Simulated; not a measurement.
# IBi2SnO4, r2SCAN: a self-consistent calculation at fixed positions

Program: an electronic-structure code (development build), plane waves with its own PAW datasets. The cell is a known structure type with other elements put in, at an estimated volume. It was generated, and needn't be a real material.

## Input

Lengths are in Å, energies in eV and positions fractional. Keys for the starting density, mixing and convergence are left out.

```yaml
crystal:
  lattice:
    - [3.867581, 0.0, 0.0]
    - [0.0, 3.867581, 0.0]
    - [0.0, 0.0, 9.485621]
  atoms:
    - { symbol: I, position: [0.0, 0.0, 0.5] }
    - { symbol: Bi, position: [0.5, 0.5, 0.7416] }
    - { symbol: Bi, position: [0.5, 0.5, 0.2584] }
    - { symbol: Sn, position: [0.0, 0.0, 0.0] }
    - { symbol: O, position: [0.5, 0.0, 0.858] }
    - { symbol: O, position: [0.0, 0.5, 0.858] }
    - { symbol: O, position: [0.5, 0.0, 0.142] }
    - { symbol: O, position: [0.0, 0.5, 0.142] }
kpoints:
  mp_grid: { grid: [5, 5, 2], shift: [0.5, 0.5, 0.5] }
magnetization:
  spin_polarized: false
scf:
  occupations: { method: fermi_dirac }
  lower_state_search: "off"
hamiltonian:
  pseudopotentials: { kind: paw }
  xc: r2scan
basis:
  ecutwfc: 500
```

## Result

- Free energy: -40661.7379 eV per cell, -5082.7172 eV per atom (its zero depends on the PAW datasets)
- Energy extrapolated to zero smearing: -40661.6930 eV per cell
- Valence electrons: 85
- k-points at the start of the run: 6
- Spin: not polarised

Electrons near each atom are the smooth valence density's integral over a sphere (radii in Å: I 1.40, Bi 1.40, Sn 1.40, O 0.95). The spheres may overlap, only waves up to 11 Å⁻¹ are summed, and the values aren't ionic charges.

| Atom | Electrons |
|---|---|
| I 1 | 15.16 |
| Bi 2 | 12.74 |
| Bi 3 | 12.74 |
| Sn 4 | 12.06 |
| O 5 | 5.70 |
| O 6 | 5.70 |
| O 7 | 5.70 |
| O 8 | 5.70 |

Long-wave Fourier components of the smooth valence density, as its integral over the cell times exp(-iG·r), in electrons:

| h k l | d, Å | Re | Im |
|---|---|---|---|
| 0 0 1 | 9.486 | 10.2 | 0.00 |
| 0 0 2 | 4.743 | -2.27 | 0.00 |
| 0 1 0 | 3.868 | 2.45 | 0.00 |
| 1 0 0 | 3.868 | 2.45 | 0.00 |
| 0 1 1 | 3.581 | -1.28 | 0.00 |
| 0 1 -1 | 3.581 | -1.28 | 0.00 |
| 1 0 1 | 3.581 | -1.28 | 0.00 |
| 1 0 -1 | 3.581 | -1.28 | 0.00 |
| 0 0 3 | 3.162 | -16.1 | 0.00 |
| 0 1 2 | 2.997 | 33.8 | 0.00 |
| 0 1 -2 | 2.997 | 33.8 | 0.00 |
| 1 0 2 | 2.997 | 33.8 | 0.00 |
| 1 0 -2 | 2.997 | 33.8 | 0.00 |
| 1 1 0 | 2.735 | 13.9 | 0.00 |

This state isn't known to be the ground state.
